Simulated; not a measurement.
# Cu2F4, r2SCAN +U: a self-consistent calculation at fixed positions

Program: an electronic-structure code (development build), plane waves with its own PAW datasets. The cell is a known structure type with other elements put in, at an estimated volume. It was generated, and needn't be a real material.

## Input

Lengths are in Å, energies in eV and positions fractional. Keys for the starting density, mixing and convergence are left out.

```yaml
crystal:
  lattice:
    - [4.80297105, 0.0, 0.0]
    - [0.0, 4.80297105, 0.0]
    - [0.0, 0.0, 3.15724107]
  atoms:
    - { symbol: Cu, position: [0.0, 0.0, 0.0], spin: 1.0 }
    - { symbol: Cu, position: [0.5, 0.5, 0.5], spin: -1.0 }
    - { symbol: F, position: [0.304, 0.304, 0.0] }
    - { symbol: F, position: [0.696, 0.696, 0.0] }
    - { symbol: F, position: [0.804, 0.196, 0.5] }
    - { symbol: F, position: [0.196, 0.804, 0.5] }
kpoints:
  mp_grid: { grid: [4, 4, 6], shift: [0.5, 0.5, 0.0] }
magnetization:
  spin_polarized: true
scf:
  occupations: { method: gaussian, width: 0.0126 }
hamiltonian:
  pseudopotentials: { kind: paw }
  xc: r2scan
  hubbard:
    projectors: all-electron-ortho-atomic
    sites: [{ species: Cu, l: d, u_eff: 6.62 }]
basis:
  ecutwfc: 500
```

## Result

- Free energy: -16498.9819 eV per cell, -2749.8303 eV per atom (its zero depends on the PAW datasets)
- Energy extrapolated to zero smearing: -16498.9819 eV per cell
- Valence electrons: 66
- k-points at the start of the run: 24
- Spin: collinear
- Total spin moment of the cell: about 0.0 μB

Electrons near each atom are the smooth valence density's integral over a sphere (radii in Å: Cu 1.40, F 0.96). The spheres may overlap, only waves up to 11 Å⁻¹ are summed, and the values aren't ionic charges. The spin moments are the program's own, from other spheres that don't overlap.

| Atom | Electrons | Spin moment, μB |
|---|---|---|
| Cu 1 | 18.31 | 0.89 |
| Cu 2 | 18.31 | -0.89 |
| F 3 | 6.77 | 0.02 |
| F 4 | 6.77 | 0.02 |
| F 5 | 6.77 | -0.02 |
| F 6 | 6.77 | -0.02 |

Long-wave Fourier components of the smooth valence density, as its integral over the cell times exp(-iG·r), in electrons:

| h k l | d, Å | Re | Im |
|---|---|---|---|
| 1 1 0 | 3.396 | 32.5 | 0.00 |
| 1 -1 0 | 3.396 | 32.5 | 0.00 |
| 0 1 1 | 2.638 | 20.2 | 0.00 |
| 0 1 -1 | 2.638 | 20.2 | 0.00 |
| 1 0 1 | 2.638 | 20.2 | 0.00 |
| 1 0 -1 | 2.638 | 20.2 | 0.00 |
| 0 2 0 | 2.401 | 11.0 | 0.00 |
| 2 0 0 | 2.401 | 11.0 | 0.00 |
| 1 1 1 | 2.312 | -16.3 | 0.00 |
| 1 1 -1 | 2.312 | -16.3 | 0.00 |
| 1 -1 1 | 2.312 | 16.3 | 0.00 |
| 1 -1 -1 | 2.312 | 16.3 | 0.00 |
| 1 2 0 | 2.148 | 10.4 | 0.00 |
| 1 -2 0 | 2.148 | -10.4 | 0.00 |

This state isn't known to be the ground state.
